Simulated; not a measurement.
# Zn2AuCu, PBE: a self-consistent calculation at fixed positions

Program: an electronic-structure code (development build), plane waves with its own PAW datasets. The cell matches entry 1510117 of the Crystallography Open Database, at 1.038 times its volume per atom.

## Input

Lengths are in Å, energies in eV and positions fractional. Keys for the starting density, mixing and convergence are left out.

```yaml
crystal:
  lattice:
    - [0.0, 3.093172, 3.093172]
    - [3.093172, 0.0, 3.093172]
    - [3.093172, 3.093172, 0.0]
  atoms:
    - { symbol: Zn, position: [0.25, 0.25, 0.25] }
    - { symbol: Zn, position: [0.75, 0.75, 0.75] }
    - { symbol: Au, position: [0.0, 0.0, 0.0] }
    - { symbol: Cu, position: [0.5, 0.5, 0.5] }
kpoints:
  mp_grid: { grid: [5, 5, 5], shift: [0.0, 0.0, 0.0] }
magnetization:
  spin_polarized: false
scf:
  occupations: { method: fermi_dirac }
  lower_state_search: "off"
hamiltonian:
  pseudopotentials: { kind: paw }
  xc: pbe
basis:
  ecutwfc: 420
```

## Result

- Free energy: -26413.1623 eV per cell, -6603.2906 eV per atom (its zero depends on the PAW datasets)
- Energy extrapolated to zero smearing: -26413.1415 eV per cell
- Valence electrons: 62
- k-points at the start of the run: 10
- Spin: not polarised

Electrons near each atom are the smooth valence density's integral over a sphere (radii in Å: Zn 1.40, Au 1.40, Cu 1.40). The spheres may overlap, only waves up to 11 Å⁻¹ are summed, and the values aren't ionic charges.

| Atom | Electrons |
|---|---|
| Zn 1 | 11.35 |
| Zn 2 | 11.35 |
| Au 3 | 17.90 |
| Cu 4 | 18.40 |

Long-wave Fourier components of the smooth valence density, as its integral over the cell times exp(-iG·r), in electrons:

| h k l | d, Å | Re | Im |
|---|---|---|---|
| 0 0 1 | 3.572 | -2.24 | 0.00 |
| 0 1 0 | 3.572 | -2.24 | 0.00 |
| 1 0 0 | 3.572 | -2.24 | 0.00 |
| 1 1 1 | 3.572 | -2.24 | 0.00 |
| 0 1 1 | 3.093 | 9.65 | 0.00 |
| 1 0 1 | 3.093 | 9.65 | 0.00 |
| 1 1 0 | 3.093 | 9.65 | 0.00 |
| 0 1 -1 | 2.187 | 33.9 | 0.00 |
| 1 0 -1 | 2.187 | 33.9 | 0.00 |
| 1 1 2 | 2.187 | 33.9 | 0.00 |
| 1 2 1 | 2.187 | 33.9 | 0.00 |
| 1 -1 0 | 2.187 | 33.9 | 0.00 |
| 2 1 1 | 2.187 | 33.9 | 0.00 |
| 1 1 -1 | 1.865 | -4.56 | 0.00 |

This state isn't known to be the ground state.
